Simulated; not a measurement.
# Se2O6Pb2, PBE: a self-consistent calculation at fixed positions

Program: an electronic-structure code (development build), plane waves with its own PAW datasets. The cell is strained, with displaced atoms. It was generated, and needn't be a real material.

## Input

Lengths are in Å, energies in eV and positions fractional. Keys for the starting density, mixing and convergence are left out.

```yaml
crystal:
  lattice:
    - [5.088938, 0.179022, 4.103363]
    - [0.010871, 5.359297, 0.22252]
    - [-1.654336, 0.165315, 4.014737]
  atoms:
    - { symbol: Se, position: [0.338964, 0.738492, 0.571914] }
    - { symbol: Se, position: [0.66806, 0.25234, 0.415865] }
    - { symbol: O, position: [0.842889, 0.04228, 0.286987] }
    - { symbol: O, position: [0.18586, 0.517424, 0.709706] }
    - { symbol: O, position: [0.174883, 0.956799, 0.705677] }
    - { symbol: O, position: [0.804935, 0.466157, 0.314095] }
    - { symbol: Pb, position: [0.192698, 0.250022, 0.137237] }
    - { symbol: Pb, position: [0.806714, 0.750423, 0.862261] }
    - { symbol: O, position: [0.600442, 0.24749, 0.797039] }
    - { symbol: O, position: [0.381997, 0.73517, 0.175363] }
kpoints:
  mp_grid: { grid: [3, 4, 4], shift: [0.5, 0.5, 0.0] }
magnetization:
  spin_polarized: false
scf:
  occupations: { method: fermi_dirac }
  lower_state_search: "off"
hamiltonian:
  pseudopotentials: { kind: paw }
  xc: pbe
basis:
  ecutwfc: 420
```

## Result

- Free energy: -38146.4110 eV per cell, -3814.6411 eV per atom (its zero depends on the PAW datasets)
- Energy extrapolated to zero smearing: -38146.4110 eV per cell
- Valence electrons: 96
- k-points at the start of the run: 24
- Spin: not polarised

Electrons near each atom are the smooth valence density's integral over a sphere (radii in Å: Se 1.40, O 0.95, Pb 1.40). The spheres may overlap, only waves up to 11 Å⁻¹ are summed, and the values aren't ionic charges.

| Atom | Electrons |
|---|---|
| Se 1 | 18.14 |
| Se 2 | 19.09 |
| O 3 | 5.94 |
| O 4 | 5.98 |
| O 5 | 5.94 |
| O 6 | 6.19 |
| Pb 7 | 11.85 |
| Pb 8 | 11.79 |
| O 9 | 5.89 |
| O 10 | 5.78 |

Long-wave Fourier components of the smooth valence density, as its integral over the cell times exp(-iG·r), in electrons:

| h k l | d, Å | Re | Im |
|---|---|---|---|
| 1 0 0 | 6.266 | -5.42 | -0.38 |
| 0 1 0 | 5.345 | -1.78 | -0.63 |
| 0 0 1 | 4.158 | -11.7 | -0.36 |
| 1 1 0 | 4.139 | 16.1 | 0.34 |
| 1 0 1 | 4.026 | 18.2 | -1.57 |
| 1 -1 0 | 3.998 | -11.7 | 1.03 |
| 0 1 1 | 3.386 | -17.1 | 0.41 |
| 1 1 1 | 3.352 | -34.4 | -1.59 |
| 0 1 -1 | 3.187 | 19.1 | 0.70 |
| 2 0 0 | 3.133 | -31.3 | 0.67 |
| 1 -1 1 | 3.095 | 30.3 | 0.64 |
| 1 0 -1 | 3.087 | 0.29 | -0.40 |
| 2 0 1 | 2.930 | 10.4 | 0.75 |
| 2 1 0 | 2.745 | -29.5 | -0.12 |

This state isn't known to be the ground state.
